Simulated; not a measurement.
# Pd4Be4, PBE: a self-consistent calculation at fixed positions

Program: an electronic-structure code (development build), plane waves with its own PAW datasets. The cell is a known structure type with other elements put in, then strained and with its atoms displaced. It was generated, and needn't be a real material.

## Input

Lengths are in Å, energies in eV and positions fractional. Keys for the starting density, mixing and convergence are left out.

```yaml
crystal:
  lattice:
    - [4.407858, -0.021454, -0.009214]
    - [-0.021454, 4.506625, 0.039031]
    - [-0.009214, 0.039031, 4.435997]
  atoms:
    - { symbol: Pd, position: [0.148217, 0.158341, 0.102525] }
    - { symbol: Pd, position: [0.294571, 0.81237, 0.669348] }
    - { symbol: Pd, position: [0.631068, 0.33459, 0.86042] }
    - { symbol: Pd, position: [0.845457, 0.680229, 0.342468] }
    - { symbol: Be, position: [0.861671, 0.862523, 0.859354] }
    - { symbol: Be, position: [0.652605, 0.175646, 0.329791] }
    - { symbol: Be, position: [0.364049, 0.644374, 0.137472] }
    - { symbol: Be, position: [0.198129, 0.338224, 0.672474] }
kpoints:
  mp_grid: { grid: [4, 4, 4], shift: [0.0, 0.0, 0.5] }
magnetization:
  spin_polarized: false
scf:
  occupations: { method: gaussian, width: 0.0294 }
  lower_state_search: "off"
hamiltonian:
  pseudopotentials: { kind: paw }
  xc: pbe
basis:
  ecutwfc: 420
```

## Result

- Free energy: -28264.1909 eV per cell, -3533.0239 eV per atom (its zero depends on the PAW datasets)
- Energy extrapolated to zero smearing: -28264.1895 eV per cell
- Valence electrons: 80
- k-points at the start of the run: 32
- Spin: not polarised

Electrons near each atom are the smooth valence density's integral over a sphere (radii in Å: Pd 1.40, Be 1.31). The spheres may overlap, only waves up to 11 Å⁻¹ are summed, and the values aren't ionic charges.

| Atom | Electrons |
|---|---|
| Pd 1 | 17.85 |
| Pd 2 | 17.78 |
| Pd 3 | 17.82 |
| Pd 4 | 17.63 |
| Be 5 | 2.62 |
| Be 6 | 2.23 |
| Be 7 | 2.42 |
| Be 8 | 2.77 |

Long-wave Fourier components of the smooth valence density, as its integral over the cell times exp(-iG·r), in electrons:

| h k l | d, Å | Re | Im |
|---|---|---|---|
| 0 1 0 | 4.506 | -0.13 | 1.68 |
| 0 0 1 | 4.436 | 6.35 | 3.06 |
| 1 0 0 | 4.408 | 2.70 | -3.13 |
| 0 1 1 | 3.189 | 3.30 | -25.5 |
| 1 -1 0 | 3.166 | 3.09 | -21.6 |
| 1 1 0 | 3.136 | 5.38 | -12.9 |
| 0 1 -1 | 3.134 | 0.66 | -24.7 |
| 1 0 -1 | 3.133 | -7.73 | 16.1 |
| 1 0 1 | 3.120 | 4.65 | -19.9 |
| 1 -1 -1 | 2.596 | 7.08 | 20.5 |
| 1 1 1 | 2.572 | 4.77 | 20.2 |
| 1 -1 1 | 2.559 | 9.98 | -20.7 |
| 1 1 -1 | 2.550 | 5.98 | -28.0 |
| 0 2 0 | 2.253 | -19.7 | -0.86 |

This state isn't known to be the ground state.
